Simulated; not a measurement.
# EuGe2Pd2, a composed functional: a self-consistent calculation at fixed positions

Program: an electronic-structure code (development build), plane waves with its own PAW datasets. The cell is a known structure type with other elements put in, at an estimated volume. It was generated, and needn't be a real material.

## Input

Lengths are in Å, energies in eV and positions fractional. Keys for the starting density, mixing and convergence are left out.

```yaml
crystal:
  lattice:
    - [0.0, 4.41649237, 0.0]
    - [4.41649237, 0.0, 0.0]
    - [2.20824618, 2.20824618, -5.15503166]
  atoms:
    - { symbol: Eu, position: [0.0, 0.0, 0.0], spin: 7.0 }
    - { symbol: Ge, position: [0.375, 0.375, 0.25], spin: 0.0 }
    - { symbol: Ge, position: [0.625, 0.625, 0.75], spin: 0.0 }
    - { symbol: Pd, position: [0.75, 0.25, 0.5], spin: 1.0 }
    - { symbol: Pd, position: [0.25, 0.75, 0.5], spin: 1.0 }
kpoints:
  mp_grid: { grid: [3, 3, 2], shift: [0, 0, 0] }
magnetization:
  spin_polarized: true
scf:
  occupations: { method: fermi_dirac, width: 0.0478 }
  lower_state_search: full
hamiltonian:
  pseudopotentials: { kind: paw }
  xc:
    exchange: hjs_pbesol
    correlation: pbesol
    exx: { coeff: 0.335, omega: 0.153 }
basis:
  ecutwfc: 420
```

## Result

The hybrid ran on the mesh above. Its free energy and density were then corrected to a 5×5×4 mesh, by adding the change that a PBEsol run showed between the two meshes.

- Free energy: -31117.1183 eV per cell, -6223.4237 eV per atom (its zero depends on the PAW datasets)
- Valence electrons: 81
- Spin: collinear
- Total spin moment of the cell: about 7.2 μB

Electrons near each atom are the smooth valence density's integral over a sphere (radii in Å: Eu 1.40, Ge 1.40, Pd 1.40). The spheres may overlap, only waves up to 11 Å⁻¹ are summed, and the values aren't ionic charges. The spin moments are the program's own, from other spheres that don't overlap.

| Atom | Electrons | Spin moment, μB |
|---|---|---|
| Eu 1 | 14.82 | 6.97 |
| Ge 2 | 12.99 | 0.02 |
| Ge 3 | 12.99 | 0.02 |
| Pd 4 | 17.41 | 0.04 |
| Pd 5 | 17.41 | 0.04 |

Long-wave Fourier components of the smooth valence density, as its integral over the cell times exp(-iG·r), in electrons:

| h k l | d, Å | Re | Im |
|---|---|---|---|
| 0 0 1 | 5.155 | -17.3 | 0.00 |
| 0 1 1 | 4.060 | -3.67 | 0.00 |
| 1 0 1 | 4.060 | -3.68 | 0.00 |
| 0 1 0 | 4.060 | -3.67 | 0.00 |
| 1 0 0 | 4.060 | -3.67 | 0.00 |
| 1 1 1 | 3.123 | 5.70 | 0.00 |
| 1 -1 0 | 3.123 | 5.70 | 0.00 |
| 0 1 2 | 2.712 | 21.7 | 0.00 |
| 0 1 -1 | 2.712 | 21.7 | 0.00 |
| 1 0 2 | 2.712 | 21.7 | 0.00 |
| 1 0 -1 | 2.712 | 21.7 | 0.00 |
| 1 1 0 | 2.671 | 29.9 | 0.00 |
| 1 1 2 | 2.671 | 29.9 | 0.00 |
| 1 -1 1 | 2.671 | 29.9 | 0.00 |

This state isn't known to be the ground state.
